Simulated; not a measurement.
# Ir4P2, PBE +U: a self-consistent calculation at fixed positions

Program: an electronic-structure code (development build), plane waves with its own PAW datasets. The cell is disordered. It was generated, and needn't be a real material.

## Input

Lengths are in Å, energies in eV and positions fractional. Keys for the starting density, mixing and convergence are left out.

```yaml
crystal:
  lattice:
    - [5.141494, -1.070186, 0.21329]
    - [-0.31017, 4.569341, -0.009823]
    - [0.116118, 0.326346, 3.934485]
  atoms:
    - { symbol: Ir, position: [0.075705, 0.81783, 0.760345] }
    - { symbol: Ir, position: [0.622581, 0.976045, 0.711764] }
    - { symbol: Ir, position: [0.35804, 0.386673, 0.786267] }
    - { symbol: Ir, position: [0.686198, 0.616197, 0.242592] }
    - { symbol: P, position: [0.983134, 0.163741, 0.270645] }
    - { symbol: P, position: [0.34887, 0.975371, 0.227189] }
kpoints:
  mp_grid: { grid: [4, 4, 5], shift: [0.5, 0.0, 0.5] }
magnetization:
  spin_polarized: true
  magnetic_field: 4.53
scf:
  occupations: { method: fermi_dirac }
hamiltonian:
  pseudopotentials: { kind: paw }
  xc: pbe
  hubbard:
    projectors: all-electron-ortho-atomic
    sites: [{ species: Ir, l: d, u_eff: 0.99 }]
basis:
  ecutwfc: 420
```

## Result

- Free energy: -49247.3011 eV per cell, -8207.8835 eV per atom (its zero depends on the PAW datasets)
- Energy extrapolated to zero smearing: -49247.2241 eV per cell
- Valence electrons: 78
- k-points at the start of the run: 40
- Spin: collinear, with every site's spin moment under 0.01 μB

Electrons near each atom are the smooth valence density's integral over a sphere (radii in Å: Ir 1.40, P 1.39). The spheres may overlap, only waves up to 11 Å⁻¹ are summed, and the values aren't ionic charges.

| Atom | Electrons |
|---|---|
| Ir 1 | 16.20 |
| Ir 2 | 16.30 |
| Ir 3 | 16.15 |
| Ir 4 | 16.05 |
| P 5 | 4.72 |
| P 6 | 5.16 |

Long-wave Fourier components of the smooth valence density, as its integral over the cell times exp(-iG·r), in electrons:

| h k l | d, Å | Re | Im |
|---|---|---|---|
| 1 0 0 | 5.047 | -10.4 | 2.87 |
| 0 1 0 | 4.390 | 3.16 | 11.9 |
| 0 0 1 | 3.926 | 1.28 | 18.5 |
| 1 -1 0 | 3.882 | 14.3 | -4.98 |
| 1 0 1 | 3.220 | 14.4 | -4.88 |
| 0 1 1 | 3.077 | -2.74 | 10.6 |
| 1 0 -1 | 2.990 | -12.9 | -2.46 |
| 1 1 0 | 2.937 | -3.53 | 9.44 |
| 1 -1 -1 | 2.797 | 6.71 | 2.49 |
| 0 1 -1 | 2.796 | -5.13 | -11.3 |
| 1 -1 1 | 2.725 | 0.37 | -7.25 |
| 2 0 0 | 2.523 | -1.70 | -11.6 |
| 2 -1 0 | 2.505 | -8.51 | -12.1 |
| 1 1 1 | 2.485 | -24.7 | 2.81 |

This state isn't known to be the ground state.
